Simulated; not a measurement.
# GdNi, r2SCAN: a self-consistent calculation at fixed positions

Program: an electronic-structure code (development build), plane waves with its own PAW datasets. The cell is a known structure type with other elements put in, at an estimated volume. It was generated, and needn't be a real material.

## Input

Lengths are in Å, energies in eV and positions fractional. Keys for the starting density, mixing and convergence are left out.

```yaml
crystal:
  lattice:
    - [3.475369, 0.0, 0.0]
    - [0.0, 3.475369, 0.0]
    - [0.0, 0.0, 3.475369]
  atoms:
    - { symbol: Gd, position: [0.5, 0.5, 0.5] }
    - { symbol: Ni, position: [0.0, 0.0, 0.0] }
kpoints:
  mp_grid: { grid: [5, 5, 5], shift: [0.5, 0.5, 0.5] }
magnetization:
  spin_polarized: false
scf:
  occupations: { method: gaussian, width: 0.1499 }
  lower_state_search: standard
hamiltonian:
  pseudopotentials: { kind: paw }
  xc: r2scan
basis:
  ecutwfc: 500
```

## Result

- Free energy: -15183.7730 eV per cell, -7591.8865 eV per atom (its zero depends on the PAW datasets)
- Energy extrapolated to zero smearing: -15183.7362 eV per cell
- Valence electrons: 36
- k-points at the start of the run: 63 (the crystal's symmetry wasn't imposed)
- Spin: not polarised

Electrons near each atom are the smooth valence density's integral over a sphere (radii in Å: Gd 1.40, Ni 1.38). The spheres may overlap, only waves up to 11 Å⁻¹ are summed, and the values aren't ionic charges.

| Atom | Electrons |
|---|---|
| Gd 1 | 15.82 |
| Ni 2 | 17.46 |

Long-wave Fourier components of the smooth valence density, as the integral over the cell of the density times exp(-iG·r), in electrons:

| h k l | d, Å | Re | Im |
|---|---|---|---|
| 0 0 1 | 3.475 | 2.81 | 0.00 |
| 0 1 0 | 3.475 | 2.81 | 0.00 |
| 1 0 0 | 3.475 | 2.81 | 0.00 |
| 0 1 1 | 2.458 | 20.9 | 0.00 |
| 0 1 -1 | 2.458 | 20.9 | 0.00 |
| 1 0 1 | 2.458 | 20.9 | 0.00 |
| 1 0 -1 | 2.458 | 20.9 | 0.00 |
| 1 1 0 | 2.458 | 20.9 | 0.00 |
| 1 -1 0 | 2.458 | 20.9 | 0.00 |
| 1 1 1 | 2.006 | 3.76 | 0.00 |
| 1 1 -1 | 2.006 | 3.76 | 0.00 |
| 1 -1 1 | 2.006 | 3.76 | 0.00 |
| 1 -1 -1 | 2.006 | 3.76 | 0.00 |
| 0 0 2 | 1.738 | 14.4 | 0.00 |

This state isn't known to be the ground state. Spin polarisation was switched off, and a magnetic state may lie much lower.
